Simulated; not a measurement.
# H4Ca8N4, PBE: a self-consistent calculation at fixed positions

Program: an electronic-structure code (development build), plane waves with its own PAW datasets. The cell is strained, with displaced atoms. It was generated, and needn't be a real material.

## Input

Lengths are in Å, energies in eV and positions fractional. Keys for the starting density, mixing and convergence are left out.

```yaml
crystal:
  lattice:
    - [-0.00687, 5.051616, 5.036235]
    - [5.08212, -0.009755, 5.03912]
    - [5.087027, 5.059408, -0.014662]
  atoms:
    - { symbol: H, position: [0.012058, 0.995528, 0.015605] }
    - { symbol: H, position: [0.509402, 0.014914, 0.000952] }
    - { symbol: H, position: [0.994315, 0.996991, 0.518713] }
    - { symbol: H, position: [0.974469, 0.522743, 0.016446] }
    - { symbol: Ca, position: [0.261475, 0.24232, 0.237625] }
    - { symbol: Ca, position: [0.224607, 0.772291, 0.778151] }
    - { symbol: Ca, position: [0.241432, 0.264957, 0.737628] }
    - { symbol: Ca, position: [0.74872, 0.255626, 0.762233] }
    - { symbol: Ca, position: [0.773027, 0.227527, 0.261805] }
    - { symbol: Ca, position: [0.733539, 0.742987, 0.771499] }
    - { symbol: Ca, position: [0.233469, 0.728351, 0.267599] }
    - { symbol: Ca, position: [0.756072, 0.777094, 0.225144] }
    - { symbol: "N", position: [0.496199, 0.512587, 0.486908] }
    - { symbol: "N", position: [0.019041, 0.515907, 0.478736] }
    - { symbol: "N", position: [0.497042, 0.453477, 0.026099] }
    - { symbol: "N", position: [0.479239, 0.010892, 0.500383] }
kpoints:
  mp_grid: { grid: [3, 3, 3], shift: [0.0, 0.5, 0.0] }
magnetization:
  spin_polarized: false
scf:
  occupations: { method: fermi_dirac }
  lower_state_search: "off"
hamiltonian:
  pseudopotentials: { kind: paw }
  xc: pbe
basis:
  ecutwfc: 420
```

## Result

- Free energy: -16142.8380 eV per cell, -1008.9274 eV per atom (its zero depends on the PAW datasets)
- Energy extrapolated to zero smearing: -16142.7691 eV per cell
- Valence electrons: 104
- k-points at the start of the run: 14
- Spin: not polarised

Electrons near each atom are the smooth valence density's integral over a sphere (radii in Å: H 0.66, Ca 1.40, N 1.02). The spheres may overlap, only waves up to 11 Å⁻¹ are summed, and the values aren't ionic charges.

| Atom | Electrons |
|---|---|
| H 1 | 0.66 |
| H 2 | 0.64 |
| H 3 | 0.64 |
| H 4 | 0.64 |
| Ca 5 | 8.64 |
| Ca 6 | 8.50 |
| Ca 7 | 8.56 |
| Ca 8 | 8.55 |
| Ca 9 | 8.50 |
| Ca 10 | 8.46 |
| Ca 11 | 8.72 |
| Ca 12 | 8.52 |
| N 13 | 4.57 |
| N 14 | 4.68 |
| N 15 | 4.66 |
| N 16 | 4.63 |

Long-wave Fourier components of the smooth valence density, as its integral over the cell times exp(-iG·r), in electrons:

| h k l | d, Å | Re | Im |
|---|---|---|---|
| 0 0 1 | 5.858 | -5.04 | -1.99 |
| 0 1 0 | 5.851 | -6.15 | -0.90 |
| 1 0 0 | 5.846 | -5.38 | -1.22 |
| 1 1 1 | 5.836 | 10.8 | 0.56 |
| 0 1 1 | 5.088 | 0.56 | 0.79 |
| 1 0 1 | 5.060 | -0.39 | 2.66 |
| 1 1 0 | 5.045 | -0.07 | 4.79 |
| 1 -1 0 | 3.589 | 0.22 | -0.58 |
| 1 1 2 | 3.587 | 0.33 | 5.53 |
| 1 0 -1 | 3.587 | 0.15 | 2.99 |
| 0 1 -1 | 3.579 | 0.50 | 0.70 |
| 1 2 1 | 3.578 | 0.65 | 3.80 |
| 2 1 1 | 3.567 | 0.06 | -4.16 |
| 0 1 2 | 3.067 | -9.62 | -0.52 |

This state isn't known to be the ground state.
